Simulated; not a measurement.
# S4MnAsCl, PBE: a self-consistent calculation at fixed positions

Program: an electronic-structure code (development build), plane waves with its own PAW datasets. The cell is a crystal's, with a point defect. It was generated, and needn't be a real material.

## Input

Lengths are in Å, energies in eV and positions fractional. Keys for the starting density, mixing and convergence are left out.

```yaml
crystal:
  lattice:
    - [0.05939, 5.967073, 0.061563]
    - [6.177689, 0.05939, -0.189547]
    - [3.271209, 2.963646, -4.873902]
  atoms:
    - { symbol: S, position: [0.38845, 0.445885, 0.701667] }
    - { symbol: S, position: [0.548573, 0.090165, 0.288416] }
    - { symbol: S, position: [0.872576, 0.801852, 0.748989] }
    - { symbol: S, position: [0.191312, 0.652564, 0.235234] }
    - { symbol: Mn, position: [0.982871, 0.006969, 0.015304], spin: -1.0 }
    - { symbol: As, position: [0.232758, 0.76979, 0.490566] }
    - { symbol: Cl, position: [0.918448, 0.43937, 0.132393] }
kpoints:
  mp_grid: { grid: [4, 4, 4], shift: [0.0, 0.0, 0.0] }
magnetization:
  spin_polarized: true
scf:
  occupations: { method: fermi_dirac, width: 0.0685 }
hamiltonian:
  pseudopotentials: { kind: paw }
  xc: pbe
total_charge: -2
basis:
  ecutwfc: 420
```

## Result

- Free energy: -13431.1836 eV per cell, -1918.7405 eV per atom (its zero depends on the PAW datasets)
- Valence electrons: 63
- Spin: collinear
- Total spin moment of the cell: about -5.0 μB

Electrons near each atom are the smooth valence density's integral over a sphere (radii in Å: S 1.32, Mn 1.40, As 1.40, Cl 1.28). The spheres may overlap, only waves up to 11 Å⁻¹ are summed, and the values aren't ionic charges. The spin moments are the program's own, from other spheres that don't overlap.

| Atom | Electrons | Spin moment, μB |
|---|---|---|
| S 1 | 5.39 | -0.04 |
| S 2 | 5.54 | -0.02 |
| S 3 | 5.45 | -0.05 |
| S 4 | 5.39 | -0.04 |
| Mn 5 | 13.83 | -4.21 |
| As 6 | 14.81 | 0.00 |
| Cl 7 | 6.36 | -0.09 |

Long-wave Fourier components of the smooth valence density, as its integral over the cell times exp(-iG·r), in electrons:

| h k l | d, Å | Re | Im |
|---|---|---|---|
| 0 1 1 | 5.344 | 5.40 | -14.6 |
| 1 0 0 | 5.117 | 15.9 | -11.1 |
| 0 1 0 | 5.048 | 7.52 | 13.9 |
| 1 0 1 | 5.019 | 14.7 | 13.2 |
| 0 0 1 | 4.802 | 1.66 | -6.08 |
| 1 1 1 | 4.332 | -5.24 | -2.36 |
| 1 -1 0 | 4.244 | -4.82 | -1.93 |
| 1 -1 -1 | 3.277 | 17.9 | -10.2 |
| 1 1 2 | 3.263 | 19.5 | -8.90 |
| 1 1 0 | 3.172 | 18.4 | 7.19 |
| 1 -1 1 | 3.092 | 17.1 | 16.1 |
| 0 2 1 | 3.084 | 14.6 | -4.54 |
| 2 0 1 | 2.983 | 14.1 | 4.06 |
| 0 1 2 | 2.917 | 10.2 | 10.5 |

This state isn't known to be the ground state.
